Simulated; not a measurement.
# La2In2Se4O2, PBE0: a self-consistent calculation at fixed positions

Program: an electronic-structure code (development build), plane waves with its own PAW datasets. The cell is a known structure type with other elements put in, at an estimated volume. It was generated, and needn't be a real material.

## Input

Lengths are in Å, energies in eV and positions fractional. Keys for the starting density, mixing and convergence are left out.

```yaml
crystal:
  lattice:
    - [4.2307, 0.0, 0.0]
    - [0.0, 4.214676, 0.0]
    - [0.0, 0.0, 13.147322]
  atoms:
    - { symbol: La, position: [0.25, 0.25, 0.09806] }
    - { symbol: La, position: [0.75, 0.75, 0.90194] }
    - { symbol: In, position: [0.25, 0.25, 0.60783] }
    - { symbol: In, position: [0.75, 0.75, 0.39217] }
    - { symbol: Se, position: [0.25, 0.25, 0.4116] }
    - { symbol: Se, position: [0.75, 0.75, 0.5884] }
    - { symbol: Se, position: [0.25, 0.25, 0.7909] }
    - { symbol: Se, position: [0.75, 0.75, 0.2091] }
    - { symbol: O, position: [0.75, 0.25, 0.0] }
    - { symbol: O, position: [0.25, 0.75, 0.0] }
kpoints:
  mp_grid: { grid: [3, 3, 1], shift: [0, 0, 0] }
magnetization:
  spin_polarized: false
scf:
  occupations: { method: fermi_dirac }
hamiltonian:
  pseudopotentials: { kind: paw }
  xc: pbe0
basis:
  ecutwfc: 420
```

## Result

The hybrid ran on the mesh above. Its free energy and density were then corrected to a 4×4×2 mesh, by adding the change that a PBE run showed between the two meshes.

- Free energy: -46739.1373 eV per cell, -4673.9137 eV per atom (its zero depends on the PAW datasets)
- Valence electrons: 124
- k-points at the start of the run: 4
- Spin: not polarised

Electrons near each atom are the smooth valence density's integral over a sphere (radii in Å: La 1.40, In 1.40, Se 1.40, O 0.95). The spheres may overlap, only waves up to 11 Å⁻¹ are summed, and the values aren't ionic charges.

| Atom | Electrons |
|---|---|
| La 1 | 8.08 |
| La 2 | 8.08 |
| In 3 | 11.40 |
| In 4 | 11.40 |
| Se 5 | 15.07 |
| Se 6 | 15.07 |
| Se 7 | 15.14 |
| Se 8 | 15.14 |
| O 9 | 5.68 |
| O 10 | 5.68 |

Long-wave Fourier components of the smooth valence density, as its integral over the cell times exp(-iG·r), in electrons:

| h k l | d, Å | Re | Im |
|---|---|---|---|
| 0 0 1 | 13.147 | -9.38 | 0.00 |
| 0 0 2 | 6.574 | 9.51 | 0.00 |
| 1 0 1 | 4.027 | 16.1 | 0.00 |
| 1 0 -1 | 4.027 | -16.1 | 0.00 |
| 0 1 1 | 4.013 | 16.1 | 0.00 |
| 0 1 -1 | 4.013 | -16.1 | 0.00 |
| 1 0 2 | 3.558 | 7.10 | 0.00 |
| 1 0 -2 | 3.558 | -7.10 | 0.00 |
| 0 1 2 | 3.548 | 7.11 | 0.00 |
| 0 1 -2 | 3.548 | -7.11 | 0.00 |
| 0 0 4 | 3.287 | -13.9 | 0.00 |
| 1 0 3 | 3.044 | -32.2 | 0.00 |
| 1 0 -3 | 3.044 | 32.2 | 0.00 |
| 0 1 3 | 3.038 | -32.1 | 0.00 |

This state isn't known to be the ground state.
